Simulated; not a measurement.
# La3In, a composed functional: a self-consistent calculation at fixed positions

Program: an electronic-structure code (development build), plane waves with its own PAW datasets. The cell is a known structure type with other elements put in, then strained and with its atoms displaced. It was generated, and needn't be a real material.

## Input

Lengths are in Å, energies in eV and positions fractional. Keys for the starting density, mixing and convergence are left out.

```yaml
crystal:
  lattice:
    - [5.024722, 0.022774, 0.055614]
    - [0.022774, 5.116399, -0.015413]
    - [0.055614, -0.015413, 5.094491]
  atoms:
    - { symbol: La, position: [0.002505, 0.523045, 0.505924] }
    - { symbol: La, position: [0.473066, 0.006078, 0.50337] }
    - { symbol: La, position: [0.488335, 0.491879, 0.990134] }
    - { symbol: In, position: [0.999528, 0.004045, 0.010075] }
kpoints:
  mp_grid: { grid: [3, 2, 2], shift: [0, 0, 0] }
magnetization:
  spin_polarized: false
scf:
  occupations: { method: fermi_dirac, width: 0.0366 }
hamiltonian:
  pseudopotentials: { kind: paw }
  xc:
    exchange: pbe
    correlation: pbe
    exx: { coeff: 0.37, omega: 0.204 }
basis:
  ecutwfc: 420
```

## Result

The hybrid ran on the mesh above. Its free energy and density were then corrected to a 4×4×4 mesh, by adding the change that a PBE run showed between the two meshes.

- Free energy: -24375.1734 eV per cell, -6093.7933 eV per atom (its zero depends on the PAW datasets)
- Valence electrons: 46
- k-points at the start of the run: 8
- Spin: not polarised

Electrons near each atom are the smooth valence density's integral over a sphere (radii in Å: La 1.40, In 1.40). The spheres may overlap, only waves up to 11 Å⁻¹ are summed, and the values aren't ionic charges.

| Atom | Electrons |
|---|---|
| La 1 | 8.22 |
| La 2 | 8.22 |
| La 3 | 8.22 |
| In 4 | 11.48 |

Long-wave Fourier components of the smooth valence density, as its integral over the cell times exp(-iG·r), in electrons:

| h k l | d, Å | Re | Im |
|---|---|---|---|
| 0 1 0 | 5.116 | 3.27 | 0.15 |
| 0 0 1 | 5.093 | 3.19 | 0.21 |
| 1 0 0 | 5.024 | 3.35 | -1.87 |
| 0 1 -1 | 3.621 | 3.63 | -0.08 |
| 1 0 1 | 3.617 | 3.69 | -0.20 |
| 1 1 0 | 3.601 | 3.77 | 0.56 |
| 0 1 1 | 3.599 | 3.58 | -1.98 |
| 1 -1 0 | 3.568 | 3.84 | -1.33 |
| 1 0 -1 | 3.538 | 3.61 | 1.34 |
| 1 1 1 | 2.956 | 18.6 | -0.26 |
| 1 -1 1 | 2.950 | 18.7 | 1.09 |
| 1 1 -1 | 2.925 | 18.4 | 0.65 |
| 1 -1 -1 | 2.896 | 18.0 | 1.94 |
| 0 2 0 | 2.558 | 14.9 | -1.09 |

This state isn't known to be the ground state.
